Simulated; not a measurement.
# CoO3Ho2, a composed functional: a self-consistent calculation at fixed positions

Program: an electronic-structure code (development build), plane waves with its own PAW datasets. The cell is a known structure type with other elements put in, at an estimated volume. It was generated, and needn't be a real material.

## Input

Lengths are in Å, energies in eV and positions fractional. Keys for the starting density, mixing and convergence are left out.

```yaml
crystal:
  lattice:
    - [2.43012395, 2.29152266, 0.0]
    - [2.43012395, -2.29152266, 0.0]
    - [1.54373905, 0.0, -10.79285809]
  atoms:
    - { symbol: Co, position: [0.702, 0.702, 0.495] }
    - { symbol: O, position: [0.183, 0.183, 0.503] }
    - { symbol: O, position: [0.837, 0.837, 0.323] }
    - { symbol: Ho, position: [0.312, 0.312, 0.273] }
    - { symbol: Ho, position: [0.182, 0.182, 0.719] }
    - { symbol: O, position: [0.718, 0.718, 0.662] }
kpoints:
  mp_grid: { grid: [5, 5, 2], shift: [0.5, 0.5, 0.5] }
magnetization:
  spin_polarized: false
scf:
  occupations: { method: fermi_dirac }
  lower_state_search: "off"
hamiltonian:
  pseudopotentials: { kind: paw }
  xc:
    exchange: { pbe: { weight: 1.0, kappa: 0.691, mu: 0.2127 } }
    correlation: pbe
basis:
  ecutwfc: 420
```

## Result

- Free energy: -29434.3747 eV per cell, -4905.7291 eV per atom (its zero depends on the PAW datasets)
- Energy extrapolated to zero smearing: -29433.6446 eV per cell
- Valence electrons: 77
- k-points at the start of the run: 15
- Spin: not polarised

Electrons near each atom are the smooth valence density's integral over a sphere (radii in Å: Co 1.39, O 0.95, Ho 1.40). The spheres may overlap, only waves up to 11 Å⁻¹ are summed, and the values aren't ionic charges.

| Atom | Electrons |
|---|---|
| Co 1 | 16.85 |
| O 2 | 5.51 |
| O 3 | 5.68 |
| Ho 4 | 19.02 |
| Ho 5 | 19.01 |
| O 6 | 5.69 |

Long-wave Fourier components of the smooth valence density, as its integral over the cell times exp(-iG·r), in electrons:

| h k l | d, Å | Re | Im |
|---|---|---|---|
| 0 0 1 | 10.793 | -34.9 | -0.85 |
| 0 0 2 | 5.396 | -18.6 | -1.49 |
| 0 0 3 | 3.598 | 6.36 | 1.54 |
| 0 1 0 | 3.318 | 0.06 | -9.63 |
| 1 0 0 | 3.318 | 0.06 | -9.63 |
| 0 1 1 | 3.263 | 0.83 | 0.47 |
| 1 0 1 | 3.263 | 0.83 | 0.47 |
| 0 1 -1 | 3.088 | 1.14 | -15.8 |
| 1 0 -1 | 3.088 | 1.14 | -15.8 |
| 0 1 2 | 2.959 | -4.26 | 25.6 |
| 1 0 2 | 2.959 | -4.26 | 25.6 |
| 0 1 -2 | 2.711 | -1.98 | 26.6 |
| 1 0 -2 | 2.711 | -1.98 | 26.6 |
| 0 0 4 | 2.698 | 32.2 | 2.51 |

This state isn't known to be the ground state.
